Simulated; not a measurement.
# Tb2Ni2Tl4, PBE: a self-consistent calculation at fixed positions

Program: an electronic-structure code (development build), plane waves with its own PAW datasets. The cell is a known structure type with other elements put in, then strained and with its atoms displaced. It was generated, and needn't be a real material.

## Input

Lengths are in Å, energies in eV and positions fractional. Keys for the starting density, mixing and convergence are left out.

```yaml
crystal:
  lattice:
    - [4.338847, 0.012699, 0.002077]
    - [0.012699, 4.232602, -0.095112]
    - [0.004825, -0.220957, 10.320394]
  atoms:
    - { symbol: Tb, position: [0.241944, 0.311362, 0.731825] }
    - { symbol: Tb, position: [0.785563, 0.803001, 0.245864] }
    - { symbol: Ni, position: [0.72129, 0.20944, 0.010863] }
    - { symbol: Ni, position: [0.269912, 0.723336, 0.023468] }
    - { symbol: Tl, position: [0.743758, 0.233165, 0.525389] }
    - { symbol: Tl, position: [0.219798, 0.750169, 0.477369] }
    - { symbol: Tl, position: [0.184727, 0.282783, 0.164443] }
    - { symbol: Tl, position: [0.78261, 0.751121, 0.816956] }
kpoints:
  mp_grid: { grid: [4, 4, 2], shift: [0.0, 0.5, 0.0] }
magnetization:
  spin_polarized: false
scf:
  occupations: { method: fermi_dirac }
  lower_state_search: "off"
hamiltonian:
  pseudopotentials: { kind: paw }
  xc: pbe
basis:
  ecutwfc: 420
```

## Result

- Free energy: -77332.4874 eV per cell, -9666.5609 eV per atom (its zero depends on the PAW datasets)
- Energy extrapolated to zero smearing: -77331.5919 eV per cell
- Valence electrons: 126
- k-points at the start of the run: 16
- Spin: not polarised

Electrons near each atom are the smooth valence density's integral over a sphere (radii in Å: Tb 1.40, Ni 1.38, Tl 1.40). The spheres may overlap, only waves up to 11 Å⁻¹ are summed, and the values aren't ionic charges.

| Atom | Electrons |
|---|---|
| Tb 1 | 16.91 |
| Tb 2 | 16.92 |
| Ni 3 | 17.34 |
| Ni 4 | 17.39 |
| Tl 5 | 11.42 |
| Tl 6 | 11.38 |
| Tl 7 | 11.58 |
| Tl 8 | 11.41 |

Long-wave Fourier components of the smooth valence density, as its integral over the cell times exp(-iG·r), in electrons:

| h k l | d, Å | Re | Im |
|---|---|---|---|
| 0 0 1 | 10.313 | 20.4 | -3.02 |
| 0 0 2 | 5.156 | 8.72 | -13.0 |
| 1 0 0 | 4.339 | 6.33 | 0.27 |
| 0 1 0 | 4.229 | -0.26 | 0.82 |
| 1 0 1 | 4.001 | 5.18 | -2.43 |
| 1 0 -1 | 3.998 | -11.9 | 4.87 |
| 0 1 -1 | 3.975 | -14.1 | 9.02 |
| 0 1 1 | 3.854 | 14.4 | -6.74 |
| 0 0 3 | 3.438 | 0.94 | -10.8 |
| 0 1 -2 | 3.343 | 20.0 | -4.41 |
| 1 0 2 | 3.322 | -20.6 | -1.68 |
| 1 0 -2 | 3.318 | 2.43 | -0.82 |
| 0 1 2 | 3.202 | -12.8 | 0.10 |
| 1 1 0 | 3.038 | 5.17 | 18.8 |

This state isn't known to be the ground state.
